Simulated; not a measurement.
# ScB12, a composed functional: a self-consistent calculation at fixed positions

Program: an electronic-structure code (development build), plane waves with its own PAW datasets. The cell is a slab in vacuum. It was generated, and needn't be a real material.

## Input

Lengths are in Å, energies in eV and positions fractional. Keys for the starting density, mixing and convergence are left out.

```yaml
crystal:
  lattice:
    - [5.124465, 0.0, 0.0]
    - [2.579254, -4.620334, 0.0]
    - [0.0, 0.0, 11.746996]
  atoms:
    - { symbol: Sc, position: [0.174046, 0.114767, 0.104056] }
    - { symbol: B, position: [0.599432, 0.549365, 0.048938] }
    - { symbol: B, position: [0.237838, 0.535388, 0.056473] }
    - { symbol: B, position: [0.464062, 0.080142, 0.309023] }
    - { symbol: B, position: [0.781584, 0.107451, 0.291567] }
    - { symbol: B, position: [0.711638, 0.661059, 0.164896] }
    - { symbol: B, position: [0.76057, 0.49113, 0.280203] }
    - { symbol: B, position: [0.127815, 0.473383, 0.2827] }
    - { symbol: B, position: [0.008635, 0.673001, 0.158743] }
    - { symbol: B, position: [0.672659, 0.013451, 0.177721] }
    - { symbol: B, position: [0.144376, 0.734629, 0.273263] }
    - { symbol: B, position: [0.435512, 0.797201, 0.284719] }
    - { symbol: B, position: [0.542313, 0.250877, 0.062524] }
kpoints:
  mp_grid: { grid: [4, 4, 1], shift: [0.0, 0.5, 0.0] }
magnetization:
  spin_polarized: false
scf:
  occupations: { method: fermi_dirac }
  lower_state_search: "off"
hamiltonian:
  pseudopotentials: { kind: paw }
  xc: { exchange: { slater: 0.56, rpw86: 0.44 }, correlation: lyp }
basis:
  ecutwfc: 420
```

## Result

- Free energy: -3912.6346 eV per cell, -300.9719 eV per atom (its zero depends on the PAW datasets)
- Energy extrapolated to zero smearing: -3912.5574 eV per cell
- Valence electrons: 47
- k-points at the start of the run: 8
- Spin: not polarised

Electrons near each atom are the smooth valence density's integral over a sphere (radii in Å: Sc 1.40, B 1.15). The spheres may overlap, only waves up to 11 Å⁻¹ are summed, and the values aren't ionic charges.

| Atom | Electrons |
|---|---|
| Sc 1 | 9.53 |
| B 2 | 2.87 |
| B 3 | 3.25 |
| B 4 | 3.16 |
| B 5 | 3.02 |
| B 6 | 3.80 |
| B 7 | 3.18 |
| B 8 | 3.36 |
| B 9 | 3.91 |
| B 10 | 3.50 |
| B 11 | 3.63 |
| B 12 | 3.44 |
| B 13 | 3.24 |

Long-wave Fourier components of the smooth valence density, as its integral over the cell times exp(-iG·r), in electrons:

| h k l | d, Å | Re | Im |
|---|---|---|---|
| 0 0 1 | 11.747 | 16.5 | -33.3 |
| 0 0 2 | 5.873 | -8.72 | -13.4 |
| 0 1 0 | 4.620 | 1.69 | -1.54 |
| 1 1 0 | 4.489 | -3.45 | -2.59 |
| 1 0 0 | 4.474 | 0.02 | -4.12 |
| 0 1 1 | 4.300 | 1.06 | -5.28 |
| 0 1 -1 | 4.300 | -0.18 | -1.20 |
| 1 1 1 | 4.193 | -2.21 | 0.47 |
| 1 1 -1 | 4.193 | 0.55 | -6.32 |
| 1 0 1 | 4.181 | -1.05 | -4.99 |
| 1 0 -1 | 4.181 | 2.17 | -3.20 |
| 0 0 3 | 3.916 | 1.14 | -3.51 |
| 0 1 2 | 3.631 | -3.62 | -6.76 |
| 0 1 -2 | 3.631 | 1.66 | -2.03 |

This state isn't known to be the ground state.
